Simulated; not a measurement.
# Sr2Cr2O8, a composed functional: a self-consistent calculation at fixed positions

Program: an electronic-structure code (development build), plane waves with its own PAW datasets. The cell matches entry 1547818 of the Crystallography Open Database, at 0.985 times its volume per atom.

## Input

Lengths are in Å, energies in eV and positions fractional. Keys for the starting density, mixing and convergence are left out.

```yaml
crystal:
  lattice:
    - [-2.47277924, 2.47277924, 5.89287673]
    - [2.47277924, -2.47277924, 5.89287673]
    - [2.47277924, 2.47277924, -5.89287673]
  atoms:
    - { symbol: Sr, position: [0.875, 0.625, 0.25] }
    - { symbol: Sr, position: [0.125, 0.375, 0.75] }
    - { symbol: Cr, position: [0.375, 0.125, 0.25] }
    - { symbol: Cr, position: [0.625, 0.875, 0.75] }
    - { symbol: O, position: [0.1577, 0.2824, 0.3499] }
    - { symbol: O, position: [0.7824, 0.9325, 0.1247] }
    - { symbol: O, position: [0.4325, 0.8078, 0.1501] }
    - { symbol: O, position: [0.3078, 0.6577, 0.3753] }
    - { symbol: O, position: [0.8423, 0.7176, 0.6501] }
    - { symbol: O, position: [0.2176, 0.0675, 0.8753] }
    - { symbol: O, position: [0.5675, 0.1922, 0.8499] }
    - { symbol: O, position: [0.6922, 0.3423, 0.6247] }
kpoints:
  mp_grid: { grid: [4, 4, 5], shift: [0.5, 0.5, 0.5] }
magnetization:
  spin_polarized: true
scf:
  occupations: { method: fermi_dirac }
hamiltonian:
  pseudopotentials: { kind: paw }
  xc: { exchange: { rpw86: 0.41, b88: 0.59 }, correlation: lyp }
basis:
  ecutwfc: 420
```

## Result

- Free energy: -18495.0976 eV per cell, -1541.2581 eV per atom (its zero depends on the PAW datasets)
- Energy extrapolated to zero smearing: -18495.0976 eV per cell
- Valence electrons: 96
- k-points at the start of the run: 40
- Spin: collinear, with every site's spin moment under 0.01 μB

Electrons near each atom are the smooth valence density's integral over a sphere (radii in Å: Sr 1.40, Cr 1.40, O 0.95). The spheres may overlap, only waves up to 11 Å⁻¹ are summed, and the values aren't ionic charges.

| Atom | Electrons |
|---|---|
| Sr 1 | 8.23 |
| Sr 2 | 8.23 |
| Cr 3 | 16.77 |
| Cr 4 | 16.77 |
| O 5 | 5.75 |
| O 6 | 5.75 |
| O 7 | 5.75 |
| O 8 | 5.75 |
| O 9 | 5.75 |
| O 10 | 5.75 |
| O 11 | 5.75 |
| O 12 | 5.75 |

Long-wave Fourier components of the smooth valence density, as its integral over the cell times exp(-iG·r), in electrons:

| h k l | d, Å | Re | Im |
|---|---|---|---|
| 0 1 0 | 4.560 | 11.8 | 0.00 |
| 0 1 -1 | 4.560 | 11.8 | 0.00 |
| 1 0 0 | 4.560 | -11.8 | 0.00 |
| 1 0 -1 | 4.560 | 11.8 | 0.00 |
| 1 2 -2 | 3.076 | 14.2 | 0.00 |
| 1 2 -1 | 3.076 | -14.2 | 0.00 |
| 2 1 -2 | 3.076 | -14.2 | 0.00 |
| 2 1 -1 | 3.076 | -14.2 | 0.00 |
| 0 2 -1 | 3.007 | 28.7 | 0.00 |
| 1 1 0 | 3.007 | -28.7 | 0.00 |
| 1 1 -2 | 3.007 | 28.7 | 0.00 |
| 2 0 -1 | 3.007 | -28.7 | 0.00 |
| 2 2 -2 | 2.946 | -12.3 | 0.00 |
| 1 -1 1 | 2.473 | -5.50 | 0.00 |

This state isn't known to be the ground state.
